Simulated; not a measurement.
# CaSb, PBEsol with spin-orbit coupling: a self-consistent calculation at fixed positions

Program: an electronic-structure code (development build), plane waves with its own PAW datasets. The cell is a known structure type with other elements put in, at an estimated volume, with no exact symmetry. It was generated, and needn't be a real material.

## Input

Lengths are in Å, energies in eV and positions fractional. Keys for the starting density, mixing and convergence are left out.

```yaml
crystal:
  lattice:
    - [3.472816, 0.00062732, 0.00117152]
    - [0.00062732, 3.47219265, 0.00229653]
    - [0.00117152, 0.00229653, 3.46991492]
  atoms:
    - { symbol: Ca, position: [0.066605, 0.006795, 0.003746] }
    - { symbol: Sb, position: [0.510173, 0.534842, 0.479717] }
kpoints:
  mp_grid: { grid: [5, 5, 5], shift: [0.0, 0.0, 0.5] }
magnetization:
  noncollinear: true
  spin_orbit: true
scf:
  occupations: { method: fermi_dirac }
hamiltonian:
  pseudopotentials: { kind: paw_fr }
  xc: pbesol
basis:
  ecutwfc: 420
```

## Result

- Free energy: -8204.9177 eV per cell, -4102.4589 eV per atom (its zero depends on the PAW datasets)
- Energy extrapolated to zero smearing: -8204.9008 eV per cell
- Valence electrons: 25
- k-points at the start of the run: 63
- Spin: spinor wavefunctions, with every site's spin moment under 0.01 μB

Electrons near each atom are the smooth valence density's integral over a sphere (radii in Å: Ca 1.40, Sb 1.40). The spheres may overlap, only waves up to 11 Å⁻¹ are summed, and the values aren't ionic charges.

| Atom | Electrons |
|---|---|
| Ca 1 | 8.80 |
| Sb 2 | 13.40 |

Long-wave Fourier components of the smooth valence density, as its integral over the cell times exp(-iG·r), in electrons:

| h k l | d, Å | Re | Im |
|---|---|---|---|
| 1 0 0 | 3.473 | -4.21 | -1.96 |
| 0 1 0 | 3.472 | -3.45 | 1.92 |
| 0 0 1 | 3.470 | -3.61 | -1.43 |
| 0 1 1 | 2.456 | 12.0 | -0.98 |
| 1 1 0 | 2.456 | 11.2 | -4.12 |
| 1 0 1 | 2.455 | 11.5 | -1.51 |
| 1 -1 0 | 2.455 | 11.6 | -0.56 |
| 1 0 -1 | 2.454 | 11.5 | -3.18 |
| 0 1 -1 | 2.453 | 11.5 | -2.59 |
| 1 1 1 | 2.006 | -2.50 | -0.80 |
| 1 -1 -1 | 2.005 | -2.37 | -1.41 |
| 1 -1 1 | 2.004 | -2.19 | -3.02 |
| 1 1 -1 | 2.003 | -2.01 | 0.77 |
| 2 0 0 | 1.736 | 6.67 | -2.67 |

This state isn't known to be the ground state.
